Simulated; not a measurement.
# Os2Br8, a composed functional: a self-consistent calculation at fixed positions

Program: an electronic-structure code (development build), plane waves with its own PAW datasets. The cell is a known structure type with other elements put in, then strained and with its atoms displaced. It was generated, and needn't be a real material.

## Input

Lengths are in Å, energies in eV and positions fractional. Keys for the starting density, mixing and convergence are left out.

```yaml
crystal:
  lattice:
    - [-0.023593, 7.092737, -0.003978]
    - [3.992231, -3.56251, 4.573181]
    - [4.44856, 3.534221, -4.688928]
  atoms:
    - { symbol: Os, position: [0.217241, 0.988456, 0.000921] }
    - { symbol: Os, position: [0.789689, 0.006016, 0.998006] }
    - { symbol: Br, position: [0.21197, 0.2586, 0.821885] }
    - { symbol: Br, position: [0.788087, 0.747654, 0.182634] }
    - { symbol: Br, position: [0.291323, 0.753453, 0.691834] }
    - { symbol: Br, position: [0.236563, 0.264886, 0.304712] }
    - { symbol: Br, position: [0.692674, 0.252115, 0.319133] }
    - { symbol: Br, position: [0.756389, 0.742551, 0.690032] }
    - { symbol: Br, position: [0.693991, 0.21405, 0.831008] }
    - { symbol: Br, position: [0.311673, 0.78581, 0.164039] }
kpoints:
  mp_grid: { grid: [3, 3, 3], shift: [0.0, 0.0, 0.0] }
magnetization:
  spin_polarized: false
scf:
  occupations: { method: gaussian, width: 0.0373 }
  lower_state_search: "off"
hamiltonian:
  pseudopotentials: { kind: paw }
  xc: { exchange: pbe, correlation: lda }
basis:
  ecutwfc: 420
```

## Result

- Free energy: -45529.0977 eV per cell, -4552.9098 eV per atom (its zero depends on the PAW datasets)
- Energy extrapolated to zero smearing: -45529.0934 eV per cell
- Valence electrons: 88
- k-points at the start of the run: 14
- Spin: not polarised

Electrons near each atom are the smooth valence density's integral over a sphere (radii in Å: Os 1.40, Br 1.40). The spheres may overlap, only waves up to 11 Å⁻¹ are summed, and the values aren't ionic charges.

| Atom | Electrons |
|---|---|
| Os 1 | 14.71 |
| Os 2 | 14.65 |
| Br 3 | 6.10 |
| Br 4 | 6.11 |
| Br 5 | 6.15 |
| Br 6 | 6.09 |
| Br 7 | 6.07 |
| Br 8 | 6.09 |
| Br 9 | 6.05 |
| Br 10 | 6.06 |

Long-wave Fourier components of the smooth valence density, as its integral over the cell times exp(-iG·r), in electrons:

| h k l | d, Å | Re | Im |
|---|---|---|---|
| 0 0 1 | 6.442 | 29.7 | 0.19 |
| 0 1 0 | 6.035 | 28.6 | 0.45 |
| 1 -1 1 | 5.632 | 0.68 | -0.24 |
| 1 0 0 | 5.625 | 2.10 | -0.20 |
| 1 -1 0 | 5.444 | 4.57 | -0.01 |
| 1 0 1 | 5.407 | 5.91 | -0.46 |
| 0 1 -1 | 4.625 | 26.7 | 0.29 |
| 0 1 1 | 4.212 | 22.7 | 0.86 |
| 1 0 -1 | 3.599 | 5.00 | -0.80 |
| 1 -1 2 | 3.592 | 2.11 | -0.50 |
| 2 -1 1 | 3.546 | -18.9 | -0.19 |
| 1 -2 1 | 3.455 | 0.95 | -0.08 |
| 1 -1 -1 | 3.447 | 5.15 | 0.50 |
| 1 1 0 | 3.443 | 4.29 | 0.24 |

This state isn't known to be the ground state.
